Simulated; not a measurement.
# FeF6Rb2NaTl2Se4Al2, PBE: a self-consistent calculation at fixed positions

Program: an electronic-structure code (development build), plane waves with its own PAW datasets. The cell is a stack of two films. It was generated, and needn't be a real material.

## Input

Lengths are in Å, energies in eV and positions fractional. Keys for the starting density, mixing and convergence are left out.

```yaml
crystal:
  lattice:
    - [6.277695, 0.027014, -0.132102]
    - [-3.162839, -5.374662, 0.017096]
    - [-0.246415, 0.102823, 11.366402]
  atoms:
    - { symbol: Fe, position: [0.948281, 0.449818, 0.04167] }
    - { symbol: F, position: [0.115784, 0.311866, 0.132406] }
    - { symbol: F, position: [0.104436, 0.755373, 0.135166] }
    - { symbol: F, position: [0.473841, 0.950915, 0.343385] }
    - { symbol: F, position: [0.476103, 0.479799, 0.348163] }
    - { symbol: F, position: [0.926401, 0.930887, 0.342435] }
    - { symbol: F, position: [0.645309, 0.291052, 0.135248] }
    - { symbol: Rb, position: [0.631078, 0.784566, 0.153982] }
    - { symbol: Rb, position: [0.961622, 0.451441, 0.335202] }
    - { symbol: Na, position: [0.28873, 0.116764, 0.238957] }
    - { symbol: Tl, position: [0.812205, 0.144401, 0.593336] }
    - { symbol: Tl, position: [0.309827, 0.136432, 0.595546] }
    - { symbol: Se, position: [0.501525, 0.980168, 0.862987] }
    - { symbol: Se, position: [0.82261, 0.633629, 0.6802] }
    - { symbol: Se, position: [0.160743, 0.3074, 0.864252] }
    - { symbol: Se, position: [0.331265, 0.643832, 0.502153] }
    - { symbol: Al, position: [0.549861, 0.641129, 0.868672] }
    - { symbol: Al, position: [0.070922, 0.642713, 0.871088] }
kpoints:
  mp_grid: { grid: [4, 4, 2], shift: [0.0, 0.5, 0.5] }
magnetization:
  spin_polarized: false
scf:
  occupations: { method: fermi_dirac }
  lower_state_search: "off"
hamiltonian:
  pseudopotentials: { kind: paw }
  xc: pbe
basis:
  ecutwfc: 420
```

## Result

- Free energy: -63195.1458 eV per cell, -3510.8414 eV per atom (its zero depends on the PAW datasets)
- Energy extrapolated to zero smearing: -63194.8977 eV per cell
- Valence electrons: 181
- k-points at the start of the run: 16
- Spin: not polarised

Electrons near each atom are the smooth valence density's integral over a sphere (radii in Å: Fe 1.40, F 0.96, Rb 1.40, Na 1.40, Tl 1.40, Se 1.40, Al 1.40). The spheres may overlap, only waves up to 11 Å⁻¹ are summed, and the values aren't ionic charges.

| Atom | Electrons |
|---|---|
| Fe 1 | 15.76 |
| F 2 | 6.68 |
| F 3 | 6.66 |
| F 4 | 6.60 |
| F 5 | 6.59 |
| F 6 | 6.64 |
| F 7 | 6.66 |
| Rb 8 | 7.48 |
| Rb 9 | 7.54 |
| Na 10 | 8.44 |
| Tl 11 | 11.18 |
| Tl 12 | 11.16 |
| Se 13 | 15.09 |
| Se 14 | 14.88 |
| Se 15 | 15.10 |
| Se 16 | 14.63 |
| Al 17 | 2.15 |
| Al 18 | 2.28 |

Long-wave Fourier components of the smooth valence density, as its integral over the cell times exp(-iG·r), in electrons:

| h k l | d, Å | Re | Im |
|---|---|---|---|
| 0 0 1 | 11.357 | -0.40 | -4.43 |
| 0 0 2 | 5.679 | -2.64 | -8.85 |
| 1 -1 0 | 5.437 | -18.1 | 8.70 |
| 1 0 0 | 5.392 | 5.35 | -10.5 |
| 0 1 0 | 5.360 | -8.65 | -10.2 |
| 1 0 -1 | 4.961 | 19.3 | 3.56 |
| 1 -1 -1 | 4.958 | -12.8 | -1.31 |
| 0 1 -1 | 4.882 | -9.73 | -17.5 |
| 1 -1 1 | 4.851 | -18.1 | 1.36 |
| 0 1 1 | 4.813 | -5.71 | -10.4 |
| 1 0 1 | 4.787 | 9.80 | 0.23 |
| 1 0 -2 | 4.003 | -14.7 | 11.1 |
| 1 -1 -2 | 3.983 | 1.04 | 21.4 |
| 0 1 -2 | 3.934 | -13.9 | -11.7 |

This state isn't known to be the ground state.
